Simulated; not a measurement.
# Au2Y2C4, PBE with spin-orbit coupling: a self-consistent calculation at fixed positions

Program: an electronic-structure code (development build), plane waves with its own PAW datasets. The cell is a known structure type with other elements put in, at an estimated volume. It was generated, and needn't be a real material.

## Input

Lengths are in Å, energies in eV and positions fractional. Keys for the starting density, mixing and convergence are left out.

```yaml
crystal:
  lattice:
    - [1.743892, 3.020507, 0.0]
    - [-1.743892, 3.020507, 0.0]
    - [0.0, 0.0, 12.057773]
  atoms:
    - { symbol: Au, position: [0.3333, 0.3334, 0.25] }
    - { symbol: Au, position: [0.6666, 0.6667, 0.75] }
    - { symbol: "Y", position: [0.0, 0.0, 0.0] }
    - { symbol: "Y", position: [0.0, 0.0, 0.5] }
    - { symbol: C, position: [0.3333, 0.3334, 0.0816] }
    - { symbol: C, position: [0.6666, 0.6667, 0.5816] }
    - { symbol: C, position: [0.3333, 0.3334, 0.4184] }
    - { symbol: C, position: [0.6667, 0.6667, 0.9184] }
kpoints:
  mp_grid: { grid: [6, 6, 2], shift: [0.0, 0.0, 0.5] }
magnetization:
  noncollinear: true
  spin_orbit: true
scf:
  occupations: { method: fermi_dirac }
hamiltonian:
  pseudopotentials: { kind: paw_fr }
  xc: pbe
basis:
  ecutwfc: 420
```

## Result

- Free energy: -35065.7347 eV per cell, -4383.2168 eV per atom (its zero depends on the PAW datasets)
- Energy extrapolated to zero smearing: -35065.6534 eV per cell
- Valence electrons: 76
- k-points at the start of the run: 36
- Spin: spinor wavefunctions, with every site's spin moment under 0.01 μB

Electrons near each atom are the smooth valence density's integral over a sphere (radii in Å: Au 1.40, Y 1.40, C 1.06). The spheres may overlap, only waves up to 11 Å⁻¹ are summed, and the values aren't ionic charges.

| Atom | Electrons |
|---|---|
| Au 1 | 17.93 |
| Au 2 | 17.93 |
| Y 3 | 9.57 |
| Y 4 | 9.57 |
| C 5 | 3.73 |
| C 6 | 3.73 |
| C 7 | 3.73 |
| C 8 | 3.73 |

Long-wave Fourier components of the smooth valence density, as its integral over the cell times exp(-iG·r), in electrons:

| h k l | d, Å | Re | Im |
|---|---|---|---|
| 0 0 2 | 6.029 | -8.20 | 0.00 |
| 0 1 0 | 3.021 | -5.79 | 0.01 |
| 1 0 0 | 3.021 | -5.78 | 0.00 |
| 1 1 0 | 3.021 | -5.78 | 0.00 |
| 0 0 4 | 3.014 | 30.2 | 0.00 |
| 0 1 1 | 2.930 | -23.5 | 0.01 |
| 0 1 -1 | 2.930 | 23.5 | -0.01 |
| 1 0 1 | 2.930 | -23.5 | -0.01 |
| 1 0 -1 | 2.930 | 23.5 | 0.01 |
| 1 1 1 | 2.930 | 23.5 | 0.00 |
| 1 1 -1 | 2.930 | -23.5 | 0.00 |
| 0 1 2 | 2.700 | 17.6 | 0.00 |
| 0 1 -2 | 2.700 | 17.6 | 0.00 |
| 1 0 2 | 2.700 | 17.6 | 0.00 |

This state isn't known to be the ground state.
